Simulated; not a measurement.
# W3Al6, HSE06: a self-consistent calculation at fixed positions

Program: an electronic-structure code (development build), plane waves with its own PAW datasets. The cell is strained, with displaced atoms. It was generated, and needn't be a real material.

## Input

Lengths are in Å, energies in eV and positions fractional. Keys for the starting density, mixing and convergence are left out.

```yaml
crystal:
  lattice:
    - [4.780987, -0.020887, -0.008592]
    - [-2.408582, 4.150411, 0.002949]
    - [-0.011969, -0.002166, 6.676829]
  atoms:
    - { symbol: W, position: [0.520769, 0.50662, 0.177111] }
    - { symbol: W, position: [0.986527, 0.508117, 0.832462] }
    - { symbol: W, position: [0.484869, 0.962585, 0.501368] }
    - { symbol: Al, position: [0.890191, 0.178485, 0.14611] }
    - { symbol: Al, position: [0.683036, 0.863157, 0.814383] }
    - { symbol: Al, position: [0.848245, 0.645834, 0.505252] }
    - { symbol: Al, position: [0.192898, 0.842876, 0.162692] }
    - { symbol: Al, position: [0.29769, 0.121993, 0.846145] }
    - { symbol: Al, position: [0.101707, 0.317672, 0.512326] }
kpoints:
  mp_grid: { grid: [3, 3, 2], shift: [0, 0, 0] }
magnetization:
  spin_polarized: false
scf:
  occupations: { method: fermi_dirac }
hamiltonian:
  pseudopotentials: { kind: paw }
  xc: hse06
basis:
  ecutwfc: 420
```

## Result

The hybrid ran on the mesh above. Its free energy and density were then corrected to a 5×4×3 mesh, by adding the change that a PBE run showed between the two meshes.

- Free energy: -34382.8344 eV per cell, -3820.3149 eV per atom (its zero depends on the PAW datasets)
- Valence electrons: 60
- k-points at the start of the run: 10
- Spin: not polarised

Electrons near each atom are the smooth valence density's integral over a sphere (radii in Å: W 1.40, Al 1.40). The spheres may overlap, only waves up to 11 Å⁻¹ are summed, and the values aren't ionic charges.

| Atom | Electrons |
|---|---|
| W 1 | 12.42 |
| W 2 | 12.69 |
| W 3 | 12.58 |
| Al 4 | 2.59 |
| Al 5 | 2.69 |
| Al 6 | 2.75 |
| Al 7 | 2.67 |
| Al 8 | 2.61 |
| Al 9 | 2.66 |

Long-wave Fourier components of the smooth valence density, as its integral over the cell times exp(-iG·r), in electrons:

| h k l | d, Å | Re | Im |
|---|---|---|---|
| 0 0 1 | 6.677 | -0.55 | 0.24 |
| 1 -1 0 | 4.156 | -9.08 | -0.57 |
| 0 1 0 | 4.140 | -8.35 | 3.08 |
| 1 0 0 | 4.125 | -7.30 | 1.03 |
| 1 -1 -1 | 3.533 | 7.43 | 11.8 |
| 1 -1 1 | 3.524 | 7.89 | -16.1 |
| 0 1 -1 | 3.519 | -14.2 | -2.35 |
| 0 1 1 | 3.517 | -14.6 | -1.19 |
| 1 0 -1 | 3.514 | 8.15 | -12.7 |
| 1 0 1 | 3.504 | 8.13 | 14.9 |
| 0 0 2 | 3.338 | -0.81 | 0.10 |
| 1 -1 -2 | 2.606 | -7.08 | 11.1 |
| 0 1 -2 | 2.600 | 12.2 | 1.32 |
| 1 0 -2 | 2.599 | -5.27 | -10.9 |

This state isn't known to be the ground state.
